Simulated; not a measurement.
# CaMgC2O6, PBE: a self-consistent calculation at fixed positions

Program: an electronic-structure code (development build), plane waves with its own PAW datasets. The cell is strained, with displaced atoms. It was generated, and needn't be a real material.

## Input

Lengths are in Å, energies in eV and positions fractional. Keys for the starting density, mixing and convergence are left out.

```yaml
crystal:
  lattice:
    - [2.316223, 4.146175, -0.015604]
    - [-2.356707, 4.169548, 0.005469]
    - [-0.01014, -2.77847, 5.408304]
  atoms:
    - { symbol: Ca, position: [0.006546, 0.998525, 0.998588] }
    - { symbol: Mg, position: [0.484607, 0.512742, 0.497356] }
    - { symbol: C, position: [0.242718, 0.257912, 0.746142] }
    - { symbol: C, position: [0.77169, 0.747684, 0.278993] }
    - { symbol: O, position: [0.490749, 0.963175, 0.732946] }
    - { symbol: O, position: [0.28435, 0.492245, 0.73928] }
    - { symbol: O, position: [0.969693, 0.272577, 0.733196] }
    - { symbol: O, position: [0.515559, 0.040632, 0.270627] }
    - { symbol: O, position: [0.722136, 0.50151, 0.261323] }
    - { symbol: O, position: [0.026349, 0.727349, 0.254477] }
kpoints:
  mp_grid: { grid: [5, 5, 4], shift: [0.5, 0.5, 0.5] }
magnetization:
  spin_polarized: false
scf:
  occupations: { method: fermi_dirac }
  lower_state_search: "off"
hamiltonian:
  pseudopotentials: { kind: paw }
  xc: pbe
basis:
  ecutwfc: 420
```

## Result

- Free energy: -7653.1492 eV per cell, -765.3149 eV per atom (its zero depends on the PAW datasets)
- Energy extrapolated to zero smearing: -7653.1492 eV per cell
- Valence electrons: 64
- k-points at the start of the run: 50
- Spin: not polarised

Electrons near each atom are the smooth valence density's integral over a sphere (radii in Å: Ca 1.40, Mg 1.40, C 1.06, O 0.95). The spheres may overlap, only waves up to 11 Å⁻¹ are summed, and the values aren't ionic charges.

| Atom | Electrons |
|---|---|
| Ca 1 | 8.56 |
| Mg 2 | 9.48 |
| C 3 | 6.36 |
| C 4 | 6.24 |
| O 5 | 6.02 |
| O 6 | 6.05 |
| O 7 | 6.09 |
| O 8 | 6.00 |
| O 9 | 6.01 |
| O 10 | 6.10 |

Long-wave Fourier components of the smooth valence density, as the integral over the cell of the density times exp(-iG·r), in electrons:

| h k l | d, Å | Re | Im |
|---|---|---|---|
| 0 0 1 | 5.405 | -4.15 | -0.03 |
| 1 1 -1 | 4.030 | -3.14 | 0.05 |
| 0 1 0 | 3.973 | -2.85 | 0.36 |
| 1 0 0 | 3.927 | -2.71 | -0.68 |
| 1 1 0 | 3.696 | 1.91 | 0.51 |
| 0 1 -1 | 3.643 | 1.32 | -0.61 |
| 1 0 -1 | 3.641 | 1.28 | 0.27 |
| 1 1 -2 | 2.906 | 23.2 | -0.20 |
| 0 1 1 | 2.889 | 22.6 | -0.26 |
| 1 0 1 | 2.855 | 24.2 | -0.19 |
| 0 0 2 | 2.702 | -16.4 | 0.46 |
| 1 1 1 | 2.554 | 2.21 | -0.13 |
| 1 0 -2 | 2.544 | 1.16 | -0.15 |
| 0 1 -2 | 2.533 | 1.18 | 0.74 |

This state isn't known to be the ground state.
